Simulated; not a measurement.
# B6Th, r2SCAN: a self-consistent calculation at fixed positions

Program: an electronic-structure code (development build), plane waves with its own PAW datasets. The cell matches entry 1511649 of the Crystallography Open Database, at 0.970 times its volume per atom.

## Input

Lengths are in Å, energies in eV and positions fractional. Keys for the starting density, mixing and convergence are left out.

```yaml
crystal:
  lattice:
    - [4.051823, 0.0, 0.0]
    - [0.0, 4.051823, 0.0]
    - [0.0, 0.0, 4.051823]
  atoms:
    - { symbol: B, position: [0.197, 0.5, 0.5] }
    - { symbol: B, position: [0.5, 0.197, 0.5] }
    - { symbol: B, position: [0.803, 0.5, 0.5] }
    - { symbol: B, position: [0.5, 0.803, 0.5] }
    - { symbol: B, position: [0.5, 0.5, 0.197] }
    - { symbol: B, position: [0.5, 0.5, 0.803] }
    - { symbol: Th, position: [0.0, 0.0, 0.0] }
kpoints:
  mp_grid: { grid: [5, 5, 5], shift: [0.0, 0.0, 0.0] }
magnetization:
  spin_polarized: false
scf:
  occupations: { method: fermi_dirac, width: 0.1487 }
  lower_state_search: "off"
hamiltonian:
  pseudopotentials: { kind: paw }
  xc: r2scan
basis:
  ecutwfc: 500
```

## Result

- Free energy: -14187.5356 eV per cell, -2026.7908 eV per atom (its zero depends on the PAW datasets)
- Energy extrapolated to zero smearing: -14187.4754 eV per cell
- Valence electrons: 30
- k-points at the start of the run: 10
- Spin: not polarised

Electrons near each atom are the smooth valence density's integral over a sphere (radii in Å: B 1.15, Th 1.40). The spheres may overlap, only waves up to 11 Å⁻¹ are summed, and the values aren't ionic charges.

| Atom | Electrons |
|---|---|
| B 1 | 3.79 |
| B 2 | 3.79 |
| B 3 | 3.79 |
| B 4 | 3.79 |
| B 5 | 3.79 |
| B 6 | 3.79 |
| Th 7 | 8.56 |

Long-wave Fourier components of the smooth valence density, as its integral over the cell times exp(-iG·r), in electrons:

| h k l | d, Å | Re | Im |
|---|---|---|---|
| 0 0 1 | 4.052 | -0.55 | 0.00 |
| 0 1 0 | 4.052 | -0.55 | 0.00 |
| 1 0 0 | 4.052 | -0.55 | 0.00 |
| 0 1 1 | 2.865 | 4.32 | 0.00 |
| 0 1 -1 | 2.865 | 4.32 | 0.00 |
| 1 0 1 | 2.865 | 4.32 | 0.00 |
| 1 0 -1 | 2.865 | 4.32 | 0.00 |
| 1 1 0 | 2.865 | 4.32 | 0.00 |
| 1 -1 0 | 2.865 | 4.32 | 0.00 |
| 1 1 1 | 2.339 | 3.87 | 0.00 |
| 1 1 -1 | 2.339 | 3.87 | 0.00 |
| 1 -1 1 | 2.339 | 3.87 | 0.00 |
| 1 -1 -1 | 2.339 | 3.87 | 0.00 |
| 0 0 2 | 2.026 | 2.59 | 0.00 |

This state isn't known to be the ground state.
